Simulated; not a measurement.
# Zr4Si2, r2SCAN: a self-consistent calculation at fixed positions

Program: an electronic-structure code (development build), plane waves with its own PAW datasets. The cell is strained, with displaced atoms. It was generated, and needn't be a real material.

## Input

Lengths are in Å, energies in eV and positions fractional. Keys for the starting density, mixing and convergence are left out.

```yaml
crystal:
  lattice:
    - [-0.115322, -0.07317, 5.203522]
    - [3.108791, -3.296696, 2.575439]
    - [3.34484, 3.417422, -2.719464]
  atoms:
    - { symbol: Zr, position: [0.654293, 0.495917, 0.83251] }
    - { symbol: Zr, position: [0.154383, 0.1832, 0.495811] }
    - { symbol: Zr, position: [0.353745, 0.502053, 0.206013] }
    - { symbol: Zr, position: [0.848688, 0.812688, 0.520154] }
    - { symbol: Si, position: [0.284267, 0.982732, 0.007269] }
    - { symbol: Si, position: [0.78473, 0.002689, 0.021722] }
kpoints:
  mp_grid: { grid: [5, 4, 4], shift: [0.5, 0.5, 0.0] }
magnetization:
  spin_polarized: false
scf:
  occupations: { method: fermi_dirac }
  lower_state_search: "off"
hamiltonian:
  pseudopotentials: { kind: paw }
  xc: r2scan
basis:
  ecutwfc: 500
```

## Result

- Free energy: -18062.6634 eV per cell, -3010.4439 eV per atom (its zero depends on the PAW datasets)
- Energy extrapolated to zero smearing: -18062.6160 eV per cell
- Valence electrons: 56
- k-points at the start of the run: 40
- Spin: not polarised

Electrons near each atom are the smooth valence density's integral over a sphere (radii in Å: Zr 1.40, Si 1.40). The spheres may overlap, only waves up to 11 Å⁻¹ are summed, and the values aren't ionic charges.

| Atom | Electrons |
|---|---|
| Zr 1 | 10.14 |
| Zr 2 | 10.14 |
| Zr 3 | 10.12 |
| Zr 4 | 10.12 |
| Si 5 | 3.74 |
| Si 6 | 3.77 |

Long-wave Fourier components of the smooth valence density, as its integral over the cell times exp(-iG·r), in electrons:

| h k l | d, Å | Re | Im |
|---|---|---|---|
| 0 0 1 | 4.709 | -5.89 | -0.40 |
| 0 1 0 | 4.543 | -5.72 | 0.20 |
| 1 1 -1 | 4.146 | 1.51 | -0.33 |
| 1 0 -1 | 4.136 | -0.03 | 0.51 |
| 1 0 0 | 4.040 | -0.21 | 0.15 |
| 1 1 0 | 3.963 | 1.48 | -0.25 |
| 0 1 -1 | 3.318 | -6.75 | -0.54 |
| 0 1 1 | 3.223 | -8.05 | 0.65 |
| 1 1 -2 | 2.646 | -16.2 | -2.87 |
| 1 0 -2 | 2.618 | 13.7 | 2.49 |
| 2 1 -1 | 2.599 | 18.0 | 1.64 |
| 1 0 1 | 2.546 | -15.0 | 1.68 |
| 1 2 -1 | 2.542 | 13.8 | 1.10 |
| 1 -1 -1 | 2.534 | -14.4 | -0.66 |

This state isn't known to be the ground state.
